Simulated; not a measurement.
# Ca4C8, PBE: a self-consistent calculation at fixed positions

Program: an electronic-structure code (development build), plane waves with its own PAW datasets. The cell is strained, with displaced atoms. It was generated, and needn't be a real material.

## Input

Lengths are in Å, energies in eV and positions fractional. Keys for the starting density, mixing and convergence are left out.

```yaml
crystal:
  lattice:
    - [6.003118, 0.114371, -0.088511]
    - [0.114371, 5.650937, 0.029167]
    - [-0.088511, 0.029167, 5.944094]
  atoms:
    - { symbol: Ca, position: [0.250125, 0.256296, 0.252105] }
    - { symbol: Ca, position: [0.74217, 0.743881, 0.249278] }
    - { symbol: Ca, position: [0.261308, 0.741217, 0.753606] }
    - { symbol: Ca, position: [0.746965, 0.237066, 0.737473] }
    - { symbol: C, position: [0.901652, 0.894254, 0.894737] }
    - { symbol: C, position: [0.092765, 0.083703, 0.890495] }
    - { symbol: C, position: [0.901256, 0.094779, 0.105956] }
    - { symbol: C, position: [0.122565, 0.903104, 0.097347] }
    - { symbol: C, position: [0.600292, 0.594492, 0.594091] }
    - { symbol: C, position: [0.397444, 0.420774, 0.608403] }
    - { symbol: C, position: [0.600096, 0.40748, 0.396721] }
    - { symbol: C, position: [0.389194, 0.592571, 0.395517] }
kpoints:
  mp_grid: { grid: [3, 3, 3], shift: [0.5, 0.0, 0.0] }
magnetization:
  spin_polarized: false
scf:
  occupations: { method: fermi_dirac }
  lower_state_search: "off"
hamiltonian:
  pseudopotentials: { kind: paw }
  xc: pbe
basis:
  ecutwfc: 420
```

## Result

- Free energy: -9263.7618 eV per cell, -771.9801 eV per atom (its zero depends on the PAW datasets)
- Energy extrapolated to zero smearing: -9263.7617 eV per cell
- Valence electrons: 72
- k-points at the start of the run: 14
- Spin: not polarised

Electrons near each atom are the smooth valence density's integral over a sphere (radii in Å: Ca 1.40, C 1.06). The spheres may overlap, only waves up to 11 Å⁻¹ are summed, and the values aren't ionic charges.

| Atom | Electrons |
|---|---|
| Ca 1 | 8.69 |
| Ca 2 | 8.64 |
| Ca 3 | 8.81 |
| Ca 4 | 8.77 |
| C 5 | 3.98 |
| C 6 | 4.11 |
| C 7 | 3.90 |
| C 8 | 3.99 |
| C 9 | 4.16 |
| C 10 | 4.14 |
| C 11 | 4.10 |
| C 12 | 4.14 |

Long-wave Fourier components of the smooth valence density, as its integral over the cell times exp(-iG·r), in electrons:

| h k l | d, Å | Re | Im |
|---|---|---|---|
| 1 0 0 | 5.998 | -1.15 | -0.53 |
| 0 0 1 | 5.942 | -0.63 | 0.14 |
| 0 1 0 | 5.647 | -0.68 | 0.72 |
| 1 0 -1 | 4.286 | 16.2 | -0.91 |
| 1 1 0 | 4.195 | 16.9 | 0.14 |
| 1 0 1 | 4.159 | 15.7 | -0.67 |
| 0 1 1 | 4.116 | 15.9 | 1.80 |
| 0 1 -1 | 4.071 | 16.3 | 0.09 |
| 1 -1 0 | 4.033 | 15.6 | 1.61 |
| 1 1 -1 | 3.448 | 0.68 | -20.6 |
| 1 1 1 | 3.406 | -1.50 | 20.2 |
| 1 -1 -1 | 3.381 | 0.69 | 18.9 |
| 1 -1 1 | 3.294 | -0.86 | -19.9 |
| 2 0 0 | 2.999 | -18.5 | 0.08 |

This state isn't known to be the ground state.
